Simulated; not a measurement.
# Be2Co2, PBEsol: a self-consistent calculation at fixed positions

Program: an electronic-structure code (development build), plane waves with its own PAW datasets. The cell is a known structure type with other elements put in, at an estimated volume, with no exact symmetry. It was generated, and needn't be a real material.

## Input

Lengths are in Å, energies in eV and positions fractional. Keys for the starting density, mixing and convergence are left out.

```yaml
crystal:
  lattice:
    - [2.668754, -0.001106, 0.008791]
    - [-0.002212, 5.280604, -7.2e-05]
    - [0.008791, -3.6e-05, 2.642348]
  atoms:
    - { symbol: Be, position: [0.962374, 0.4590755, 0.90515] }
    - { symbol: Co, position: [0.465152, 0.2454895, 0.605946], spin: 2.85, spin_axis: [0.0, 0.0, 1.0] }
    - { symbol: Be, position: [0.962374, 0.9590755, 0.90515] }
    - { symbol: Co, position: [0.465152, 0.7454895, 0.605946], spin: 2.85, spin_axis: [0.99877, 0.0, 0.04962] }
kpoints:
  mp_grid: { grid: [7, 4, 7], shift: [0.5, 0.0, 0.0] }
magnetization:
  noncollinear: true
  spin_orbit: false
scf:
  occupations: { method: fermi_dirac }
hamiltonian:
  pseudopotentials: { kind: paw }
  xc: pbesol
basis:
  ecutwfc: 420
```

## Result

The moments were held by a constraint that the input above leaves out: spin_locking {"lock_directions": true}.

- Free energy: -10365.8017 eV per cell, -2591.4504 eV per atom (its zero depends on the PAW datasets)
- Energy extrapolated to zero smearing: -10365.7267 eV per cell
- Valence electrons: 38
- k-points at the start of the run: 99
- Spin: spinor wavefunctions, with every site's spin moment under 0.01 μB

Electrons near each atom are the smooth valence density's integral over a sphere (radii in Å: Be 1.31, Co 1.39). The spheres may overlap, only waves up to 11 Å⁻¹ are summed, and the values aren't ionic charges.

| Atom | Electrons |
|---|---|
| Be 1 | 3.01 |
| Co 2 | 17.26 |
| Be 3 | 3.01 |
| Co 4 | 17.26 |

Long-wave Fourier components of the smooth valence density, as its integral over the cell times exp(-iG·r), in electrons:

| h k l | d, Å | Re | Im |
|---|---|---|---|
| 1 0 0 | 2.669 | -22.2 | -4.92 |
| 0 0 1 | 2.642 | -17.7 | 15.2 |
| 0 2 0 | 2.640 | -22.7 | -0.81 |
| 1 0 1 | 1.884 | 16.2 | -7.75 |
| 1 -2 0 | 1.878 | 17.7 | 2.88 |
| 1 2 0 | 1.876 | 17.2 | 4.89 |
| 1 0 -1 | 1.871 | 11.4 | 13.8 |
| 0 2 -1 | 1.868 | 13.5 | 11.8 |
| 0 2 1 | 1.868 | 14.6 | -10.2 |
| 1 -2 1 | 1.534 | -12.9 | 6.99 |
| 1 2 1 | 1.533 | -13.5 | 5.35 |
| 1 -2 -1 | 1.527 | -9.95 | -10.5 |
| 1 2 -1 | 1.526 | -8.66 | -11.7 |
| 2 0 0 | 1.334 | 10.7 | 5.01 |
